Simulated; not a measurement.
# BiCsI3, a composed functional: a self-consistent calculation at fixed positions

Program: an electronic-structure code (development build), plane waves with its own PAW datasets. The cell is a known structure type with other elements put in, at an estimated volume. It was generated, and needn't be a real material.

## Input

Lengths are in Å, energies in eV and positions fractional. Keys for the starting density, mixing and convergence are left out.

```yaml
crystal:
  lattice:
    - [6.058079, 0.0, 0.0]
    - [0.0, 6.058079, 0.0]
    - [0.0, 0.0, 6.058079]
  atoms:
    - { symbol: Bi, position: [0.0, 0.0, 0.0] }
    - { symbol: Cs, position: [0.5, 0.5, 0.5] }
    - { symbol: I, position: [0.5, 0.0, 0.0] }
    - { symbol: I, position: [0.0, 0.5, 0.0] }
    - { symbol: I, position: [0.0, 0.0, 0.5] }
kpoints:
  mp_grid: { grid: [2, 2, 2], shift: [0, 0, 0] }
magnetization:
  spin_polarized: false
scf:
  occupations: { method: fermi_dirac, width: 0.1128 }
hamiltonian:
  pseudopotentials: { kind: paw }
  xc:
    exchange: hjs_pbesol
    correlation: pbesol
    exx: { coeff: 0.213, omega: 0.176 }
basis:
  ecutwfc: 420
```

## Result

The hybrid ran on the mesh above. Its free energy and density were then corrected to a 3×3×3 mesh, by adding the change that a PBEsol run showed between the two meshes.

- Free energy: -40256.0978 eV per cell, -8051.2196 eV per atom (its zero depends on the PAW datasets)
- Valence electrons: 75
- k-points at the start of the run: 4
- Spin: not polarised

Electrons near each atom are the smooth valence density's integral over a sphere (radii in Å: Bi 1.40, Cs 1.40, I 1.40). The spheres may overlap, only waves up to 11 Å⁻¹ are summed, and the values aren't ionic charges.

| Atom | Electrons |
|---|---|
| Bi 1 | 12.75 |
| Cs 2 | 6.66 |
| I 3 | 15.12 |
| I 4 | 15.12 |
| I 5 | 15.12 |

Long-wave Fourier components of the smooth valence density, as its integral over the cell times exp(-iG·r), in electrons:

| h k l | d, Å | Re | Im |
|---|---|---|---|
| 0 0 1 | 6.058 | 20.6 | 0.00 |
| 0 1 0 | 6.058 | 20.6 | 0.00 |
| 1 0 0 | 6.058 | 20.6 | 0.00 |
| 0 1 1 | 4.284 | 2.54 | 0.00 |
| 0 1 -1 | 4.284 | 2.54 | 0.00 |
| 1 0 1 | 4.284 | 2.54 | 0.00 |
| 1 0 -1 | 4.284 | 2.54 | 0.00 |
| 1 1 0 | 4.284 | 2.54 | 0.00 |
| 1 -1 0 | 4.284 | 2.54 | 0.00 |
| 1 1 1 | 3.498 | -29.0 | 0.00 |
| 1 1 -1 | 3.498 | -29.0 | 0.00 |
| 1 -1 1 | 3.498 | -29.0 | 0.00 |
| 1 -1 -1 | 3.498 | -29.0 | 0.00 |
| 0 0 2 | 3.029 | 41.5 | 0.00 |

This state isn't known to be the ground state.
